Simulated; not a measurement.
# KAuSn3, revPBE: a self-consistent calculation at fixed positions

Program: an electronic-structure code (development build), plane waves with its own PAW datasets. The cell is a known structure type with other elements put in, at an estimated volume, with no exact symmetry. It was generated, and needn't be a real material.

## Input

Lengths are in Å, energies in eV and positions fractional. Keys for the starting density, mixing and convergence are left out.

```yaml
crystal:
  lattice:
    - [-0.04366378, 4.86796653, 0.04142108]
    - [4.69458079, -0.04366378, -0.0002515]
    - [2.32573823, 2.36610578, -5.35731015]
  atoms:
    - { symbol: K, position: [0.014826, 0.026305, 0.011199] }
    - { symbol: Au, position: [0.413144, 0.356869, 0.250192] }
    - { symbol: Sn, position: [0.601557, 0.610646, 0.810213] }
    - { symbol: Sn, position: [0.259147, 0.716883, 0.517358] }
    - { symbol: Sn, position: [0.769918, 0.184016, 0.531155] }
kpoints:
  mp_grid: { grid: [4, 4, 4], shift: [0.5, 0.5, 0.5] }
magnetization:
  spin_polarized: false
scf:
  occupations: { method: fermi_dirac }
  lower_state_search: "off"
hamiltonian:
  pseudopotentials: { kind: paw }
  xc: revpbe
basis:
  ecutwfc: 420
```

## Result

- Free energy: -32790.5753 eV per cell, -6558.1151 eV per atom (its zero depends on the PAW datasets)
- Energy extrapolated to zero smearing: -32790.5390 eV per cell
- Valence electrons: 70
- k-points at the start of the run: 32
- Spin: not polarised

Electrons near each atom are the smooth valence density's integral over a sphere (radii in Å: K 1.40, Au 1.40, Sn 1.40). The spheres may overlap, only waves up to 11 Å⁻¹ are summed, and the values aren't ionic charges.

| Atom | Electrons |
|---|---|
| K 1 | 7.90 |
| Au 2 | 18.08 |
| Sn 3 | 12.64 |
| Sn 4 | 12.33 |
| Sn 5 | 12.38 |

Long-wave Fourier components of the smooth valence density, as its integral over the cell times exp(-iG·r), in electrons:

| h k l | d, Å | Re | Im |
|---|---|---|---|
| 0 0 1 | 5.377 | -11.3 | -2.55 |
| 1 0 0 | 4.463 | -14.2 | -2.19 |
| 1 0 1 | 4.406 | -11.9 | 6.63 |
| 0 1 0 | 4.302 | -8.88 | -5.39 |
| 0 1 1 | 4.302 | -15.8 | 2.56 |
| 1 -1 0 | 3.410 | 10.3 | 3.46 |
| 1 1 1 | 3.348 | 8.90 | -5.86 |
| 1 0 -1 | 2.910 | 13.0 | -2.15 |
| 1 -1 -1 | 2.895 | 27.3 | 0.23 |
| 1 -1 1 | 2.864 | 16.4 | -11.2 |
| 1 0 2 | 2.863 | 17.4 | -3.73 |
| 1 1 0 | 2.857 | 23.0 | 5.66 |
| 0 1 -1 | 2.849 | 13.9 | -1.02 |
| 0 1 2 | 2.849 | 12.8 | -0.50 |

This state isn't known to be the ground state.
